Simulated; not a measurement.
# SiI2, r2SCAN: a self-consistent calculation at fixed positions

Program: an electronic-structure code (development build), plane waves with its own PAW datasets. The cell is a known structure type with other elements put in, at an estimated volume, with no exact symmetry. It was generated, and needn't be a real material.

## Input

Lengths are in Å, energies in eV and positions fractional. Keys for the starting density, mixing and convergence are left out.

```yaml
crystal:
  lattice:
    - [2.0718798, 3.59334042, -0.00378554]
    - [-2.05430458, 3.58319286, -0.02850658]
    - [0.04004546, -0.03020067, 6.67498253]
  atoms:
    - { symbol: Si, position: [0.044052, 0.048113, 0.022594] }
    - { symbol: I, position: [0.378619, 0.35976, 0.271223] }
    - { symbol: I, position: [0.337396, 0.300745, 0.71351] }
kpoints:
  mp_grid: { grid: [5, 5, 3], shift: [0.5, 0.0, 0.0] }
magnetization:
  spin_polarized: false
scf:
  occupations: { method: fermi_dirac, width: 0.0388 }
  lower_state_search: "off"
hamiltonian:
  pseudopotentials: { kind: paw }
  xc: r2scan
basis:
  ecutwfc: 500
```

## Result

- Free energy: -15693.7795 eV per cell, -5231.2598 eV per atom (its zero depends on the PAW datasets)
- Energy extrapolated to zero smearing: -15693.7795 eV per cell
- Valence electrons: 38
- k-points at the start of the run: 38
- Spin: not polarised

Electrons near each atom are the smooth valence density's integral over a sphere (radii in Å: Si 1.40, I 1.40). The spheres may overlap, only waves up to 11 Å⁻¹ are summed, and the values aren't ionic charges.

| Atom | Electrons |
|---|---|
| Si 1 | 2.75 |
| I 2 | 15.09 |
| I 3 | 15.09 |

Long-wave Fourier components of the smooth valence density, as its integral over the cell times exp(-iG·r), in electrons:

| h k l | d, Å | Re | Im |
|---|---|---|---|
| 0 0 1 | 6.674 | -2.49 | -0.58 |
| 1 1 0 | 3.588 | -7.10 | 19.6 |
| 1 0 0 | 3.585 | -13.0 | -18.3 |
| 0 1 0 | 3.569 | -9.53 | -20.3 |
| 0 0 2 | 3.337 | -19.3 | -2.36 |
| 1 1 -1 | 3.172 | 0.10 | 2.32 |
| 0 1 -1 | 3.167 | 1.02 | -0.30 |
| 1 0 1 | 3.166 | 4.80 | 4.71 |
| 1 0 -1 | 3.150 | 1.77 | 0.62 |
| 1 1 1 | 3.148 | 5.09 | -9.74 |
| 0 1 1 | 3.128 | 4.27 | 6.22 |
| 0 1 -2 | 2.456 | 9.69 | 13.5 |
| 1 1 -2 | 2.455 | 5.22 | -15.9 |
| 1 0 2 | 2.450 | 8.41 | 11.9 |

This state isn't known to be the ground state.
